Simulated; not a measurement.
# Fe2Al4O8, r2SCAN: a self-consistent calculation at fixed positions

Program: an electronic-structure code (development build), plane waves with its own PAW datasets. The cell is a slab in vacuum. It was generated, and needn't be a real material.

## Input

Lengths are in Å, energies in eV and positions fractional. Keys for the starting density, mixing and convergence are left out.

```yaml
crystal:
  lattice:
    - [5.753365, 0.0, 0.0]
    - [-2.932978, 4.706358, 0.0]
    - [0.0, 0.0, 21.18676349]
  atoms:
    - { symbol: Fe, position: [0.278908, 0.224785, 0.5087227] }
    - { symbol: Fe, position: [0.036905, 0.599878, 0.44460307] }
    - { symbol: Al, position: [0.788951, 0.24669, 0.59880611] }
    - { symbol: Al, position: [0.7924, 0.696972, 0.58005728] }
    - { symbol: Al, position: [0.267032, 0.737383, 0.58416868] }
    - { symbol: Al, position: [0.596556, 0.899091, 0.46110198] }
    - { symbol: O, position: [0.494762, 0.586243, 0.52936774] }
    - { symbol: O, position: [0.811049, 0.792552, 0.41012494] }
    - { symbol: O, position: [0.872111, 0.971243, 0.53577914] }
    - { symbol: O, position: [0.986495, 0.561486, 0.53684919] }
    - { symbol: O, position: [0.457986, 0.992892, 0.54141203] }
    - { symbol: O, position: [0.720844, 0.127881, 0.41617778] }
    - { symbol: O, position: [0.28387, 0.188677, 0.40119389] }
    - { symbol: O, position: [0.351127, 0.763807, 0.42156112] }
kpoints:
  mp_grid: { grid: [4, 4, 1], shift: [0.5, 0.0, 0.0] }
magnetization:
  spin_polarized: false
scf:
  occupations: { method: fermi_dirac }
  lower_state_search: "off"
hamiltonian:
  pseudopotentials: { kind: paw }
  xc: r2scan
efield:
  axis: 3
  dipole_correction: true
basis:
  ecutwfc: 500
```

## Result

- Free energy: -15664.0928 eV per cell, -1118.8638 eV per atom (its zero depends on the PAW datasets)
- Energy extrapolated to zero smearing: -15663.8884 eV per cell
- Valence electrons: 92
- k-points at the start of the run: 8
- Spin: not polarised

Electrons near each atom are the smooth valence density's integral over a sphere (radii in Å: Fe 1.40, Al 1.40, O 0.95). The spheres may overlap, only waves up to 11 Å⁻¹ are summed, and the values aren't ionic charges.

| Atom | Electrons |
|---|---|
| Fe 1 | 15.77 |
| Fe 2 | 16.28 |
| Al 3 | 2.17 |
| Al 4 | 3.90 |
| Al 5 | 4.34 |
| Al 6 | 6.58 |
| O 7 | 5.86 |
| O 8 | 5.38 |
| O 9 | 5.85 |
| O 10 | 5.91 |
| O 11 | 5.94 |
| O 12 | 5.72 |
| O 13 | 5.19 |
| O 14 | 5.98 |

Long-wave Fourier components of the smooth valence density, as its integral over the cell times exp(-iG·r), in electrons:

| h k l | d, Å | Re | Im |
|---|---|---|---|
| 0 0 1 | 21.187 | -84.4 | -8.00 |
| 0 0 2 | 10.593 | 64.4 | 13.3 |
| 0 0 3 | 7.062 | -38.7 | -13.8 |
| 0 0 4 | 5.297 | 14.9 | 8.35 |
| 1 -1 0 | 4.935 | -2.36 | -3.96 |
| 1 0 0 | 4.883 | 5.31 | -10.8 |
| 1 -1 1 | 4.806 | 0.86 | 6.23 |
| 1 -1 -1 | 4.806 | 2.36 | 1.35 |
| 1 0 1 | 4.758 | -6.10 | 8.20 |
| 1 0 -1 | 4.758 | -3.71 | 13.6 |
| 0 1 0 | 4.706 | 0.56 | 4.41 |
| 0 1 1 | 4.594 | 2.25 | -3.84 |
| 0 1 -1 | 4.594 | -2.21 | -3.41 |
| 1 -1 2 | 4.473 | 1.84 | -8.92 |

This state isn't known to be the ground state.
